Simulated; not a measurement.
# Ca6As6, PBE: a self-consistent calculation at fixed positions

Program: an electronic-structure code (development build), plane waves with its own PAW datasets. The cell is a crystal's, with a point defect. It was generated, and needn't be a real material.

## Input

Lengths are in Å, energies in eV and positions fractional. Keys for the starting density, mixing and convergence are left out.

```yaml
crystal:
  lattice:
    - [7.758782, 0.075191, -0.009065]
    - [-3.814274, 6.597161, 0.184964]
    - [-0.006831, 0.156987, 5.765699]
  atoms:
    - { symbol: Ca, position: [0.649178, 0.003974, 0.559582] }
    - { symbol: Ca, position: [0.335142, 0.349938, 0.467794] }
    - { symbol: Ca, position: [0.00585, 0.62079, 0.566156] }
    - { symbol: As, position: [0.005699, 0.97235, 0.300254] }
    - { symbol: As, position: [0.044614, 0.033101, 0.705078] }
    - { symbol: As, position: [0.338091, 0.678442, 0.224339] }
    - { symbol: As, position: [0.303562, 0.647782, 0.764349] }
    - { symbol: As, position: [0.676271, 0.282313, 0.198457] }
    - { symbol: Ca, position: [0.656075, 0.29421, 0.798421] }
    - { symbol: Ca, position: [0.307908, 0.012582, 0.030224] }
    - { symbol: Ca, position: [0.693594, 0.683636, 0.029842] }
    - { symbol: As, position: [0.990963, 0.287541, 0.02937] }
kpoints:
  mp_grid: { grid: [3, 3, 3], shift: [0.0, 0.5, 0.5] }
magnetization:
  spin_polarized: false
scf:
  occupations: { method: fermi_dirac }
  lower_state_search: "off"
hamiltonian:
  pseudopotentials: { kind: paw }
  xc: pbe
basis:
  ecutwfc: 420
```

## Result

- Free energy: -40040.5530 eV per cell, -3336.7127 eV per atom (its zero depends on the PAW datasets)
- Energy extrapolated to zero smearing: -40040.4263 eV per cell
- Valence electrons: 150
- k-points at the start of the run: 14
- Spin: not polarised

Electrons near each atom are the smooth valence density's integral over a sphere (radii in Å: Ca 1.40, As 1.40). The spheres may overlap, only waves up to 11 Å⁻¹ are summed, and the values aren't ionic charges.

| Atom | Electrons |
|---|---|
| Ca 1 | 8.55 |
| Ca 2 | 8.57 |
| Ca 3 | 8.62 |
| As 4 | 14.20 |
| As 5 | 14.18 |
| As 6 | 14.07 |
| As 7 | 14.12 |
| As 8 | 14.32 |
| Ca 9 | 8.98 |
| Ca 10 | 8.67 |
| Ca 11 | 8.46 |
| As 12 | 13.77 |

Long-wave Fourier components of the smooth valence density, as the integral over the cell of the density times exp(-iG·r), in electrons:

| h k l | d, Å | Re | Im |
|---|---|---|---|
| 1 0 0 | 6.753 | 10.9 | -9.61 |
| 1 -1 0 | 6.638 | -5.27 | 10.3 |
| 0 1 0 | 6.626 | 6.83 | -6.06 |
| 0 0 1 | 5.759 | 8.20 | -5.46 |
| 0 1 1 | 4.469 | -9.62 | -8.21 |
| 1 0 1 | 4.437 | 2.04 | 9.68 |
| 1 -1 -1 | 4.416 | -6.97 | 2.88 |
| 1 0 -1 | 4.329 | -9.09 | 1.13 |
| 1 -1 1 | 4.287 | -12.3 | 1.24 |
| 0 1 -1 | 4.234 | -2.95 | -7.08 |
| 2 -1 0 | 3.879 | 41.3 | -5.02 |
| 1 1 0 | 3.872 | 41.3 | -2.12 |
| 1 -2 0 | 3.807 | 37.8 | -13.7 |
| 2 0 0 | 3.377 | 0.33 | -4.18 |

This state isn't known to be the ground state.
